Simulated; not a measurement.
# Cd3AlB4, r2SCAN0: a self-consistent calculation at fixed positions

Program: an electronic-structure code (development build), plane waves with its own PAW datasets. The cell is a known structure type with other elements put in, at an estimated volume. It was generated, and needn't be a real material.

## Input

Lengths are in Å, energies in eV and positions fractional. Keys for the starting density, mixing and convergence are left out.

```yaml
crystal:
  lattice:
    - [3.320774, 0.0, 0.0]
    - [0.0, 3.345717, 0.0]
    - [0.0, 0.0, 9.048986]
  atoms:
    - { symbol: Cd, position: [0.5, 0.0, 0.0] }
    - { symbol: Cd, position: [0.0, 0.0, 0.29923] }
    - { symbol: Cd, position: [0.0, 0.0, 0.70077] }
    - { symbol: Al, position: [0.5, 0.5, 0.5] }
    - { symbol: B, position: [0.0, 0.5, 0.1077] }
    - { symbol: B, position: [0.0, 0.5, 0.8923] }
    - { symbol: B, position: [0.5, 0.5, 0.2214] }
    - { symbol: B, position: [0.5, 0.5, 0.7786] }
kpoints:
  mp_grid: { grid: [3, 3, 1], shift: [0, 0, 0] }
magnetization:
  spin_polarized: false
scf:
  occupations: { method: fermi_dirac, width: 0.1425 }
hamiltonian:
  pseudopotentials: { kind: paw }
  xc: r2scan0
basis:
  ecutwfc: 500
```

## Result

The hybrid ran on the mesh above. Its free energy and density were then corrected to a 5×5×2 mesh, by adding the change that an r2SCAN run showed between the two meshes.

- Free energy: -25963.0811 eV per cell, -3245.3851 eV per atom (its zero depends on the PAW datasets)
- Valence electrons: 75
- k-points at the start of the run: 4
- Spin: not polarised

Electrons near each atom are the smooth valence density's integral over a sphere (radii in Å: Cd 1.40, Al 1.40, B 1.15). The spheres may overlap, only waves up to 11 Å⁻¹ are summed, and the values aren't ionic charges.

| Atom | Electrons |
|---|---|
| Cd 1 | 18.98 |
| Cd 2 | 19.03 |
| Cd 3 | 19.03 |
| Al 4 | 1.91 |
| B 5 | 2.87 |
| B 6 | 2.87 |
| B 7 | 2.78 |
| B 8 | 2.78 |

Long-wave Fourier components of the smooth valence density, as its integral over the cell times exp(-iG·r), in electrons:

| h k l | d, Å | Re | Im |
|---|---|---|---|
| 0 0 1 | 9.049 | 10.2 | 0.00 |
| 0 0 2 | 4.524 | -12.1 | 0.00 |
| 0 1 0 | 3.346 | 36.1 | 0.00 |
| 1 0 0 | 3.321 | 13.6 | 0.00 |
| 0 1 1 | 3.138 | 3.14 | 0.00 |
| 0 1 -1 | 3.138 | 3.14 | 0.00 |
| 1 0 1 | 3.118 | -20.0 | 0.00 |
| 1 0 -1 | 3.118 | -20.0 | 0.00 |
| 0 0 3 | 3.016 | 32.1 | 0.00 |
| 0 1 2 | 2.690 | -6.38 | 0.00 |
| 0 1 -2 | 2.690 | -6.38 | 0.00 |
| 1 0 2 | 2.677 | -30.2 | 0.00 |
| 1 0 -2 | 2.677 | -30.2 | 0.00 |
| 1 1 0 | 2.357 | 11.1 | 0.00 |

This state isn't known to be the ground state.
